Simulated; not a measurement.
# Na2N4P2, PBE0: a self-consistent calculation at fixed positions

Program: an electronic-structure code (development build), plane waves with its own PAW datasets. The cell is strained, with displaced atoms. It was generated, and needn't be a real material.

## Input

Lengths are in Å, energies in eV and positions fractional. Keys for the starting density, mixing and convergence are left out.

```yaml
crystal:
  lattice:
    - [-2.509554, 2.501129, 3.527379]
    - [2.489306, -2.500309, 3.512363]
    - [2.515379, 2.506134, -3.526794]
  atoms:
    - { symbol: Na, position: [0.504539, 0.491956, 0.996508] }
    - { symbol: Na, position: [0.250787, 0.750233, 0.517603] }
    - { symbol: "N", position: [0.373659, 0.258325, 0.386898] }
    - { symbol: "N", position: [0.755369, 0.117535, 0.11681] }
    - { symbol: "N", position: [0.88415, 0.99681, 0.621608] }
    - { symbol: "N", position: [0.01217, 0.627952, 0.881221] }
    - { symbol: P, position: [0.999516, 0.013086, 0.003208] }
    - { symbol: P, position: [0.751482, 0.245945, 0.494761] }
kpoints:
  mp_grid: { grid: [3, 3, 3], shift: [0, 0, 0] }
magnetization:
  spin_polarized: false
scf:
  occupations: { method: gaussian, width: 0.025 }
hamiltonian:
  pseudopotentials: { kind: paw }
  xc: pbe0
basis:
  ecutwfc: 420
```

## Result

The hybrid ran on the mesh above. Its free energy and density were then corrected to a 5×5×5 mesh, by adding the change that a PBE run showed between the two meshes.

- Free energy: -6026.9479 eV per cell, -753.3685 eV per atom (its zero depends on the PAW datasets)
- Valence electrons: 48
- k-points at the start of the run: 14
- Spin: not polarised

Electrons near each atom are the smooth valence density's integral over a sphere (radii in Å: Na 1.40, N 1.02, P 1.39). The spheres may overlap, only waves up to 11 Å⁻¹ are summed, and the values aren't ionic charges.

| Atom | Electrons |
|---|---|
| Na 1 | 8.46 |
| Na 2 | 8.48 |
| N 3 | 5.29 |
| N 4 | 5.40 |
| N 5 | 5.33 |
| N 6 | 5.23 |
| P 7 | 7.58 |
| P 8 | 7.14 |

Long-wave Fourier components of the smooth valence density, as the integral over the cell of the density times exp(-iG·r), in electrons:

| h k l | d, Å | Re | Im |
|---|---|---|---|
| 1 0 -1 | 4.090 | -1.72 | 1.56 |
| 1 0 0 | 4.081 | -0.33 | -0.99 |
| 0 1 -1 | 4.080 | 0.00 | -0.93 |
| 0 1 0 | 4.068 | -0.65 | 0.41 |
| 0 0 1 | 3.544 | 0.04 | 1.04 |
| 1 -1 0 | 3.536 | 0.43 | 0.06 |
| 1 1 -1 | 3.520 | 0.31 | -0.80 |
| 1 -1 1 | 2.504 | 7.88 | -0.74 |
| 1 -1 -1 | 2.502 | 7.39 | 0.54 |
| 1 1 -2 | 2.502 | 14.1 | 10.1 |
| 2 0 -1 | 2.500 | 13.4 | -8.77 |
| 1 1 0 | 2.493 | 14.4 | 8.73 |
| 0 2 -1 | 2.489 | 14.1 | -7.46 |
| 1 0 -2 | 2.138 | -9.68 | -3.28 |

This state isn't known to be the ground state.
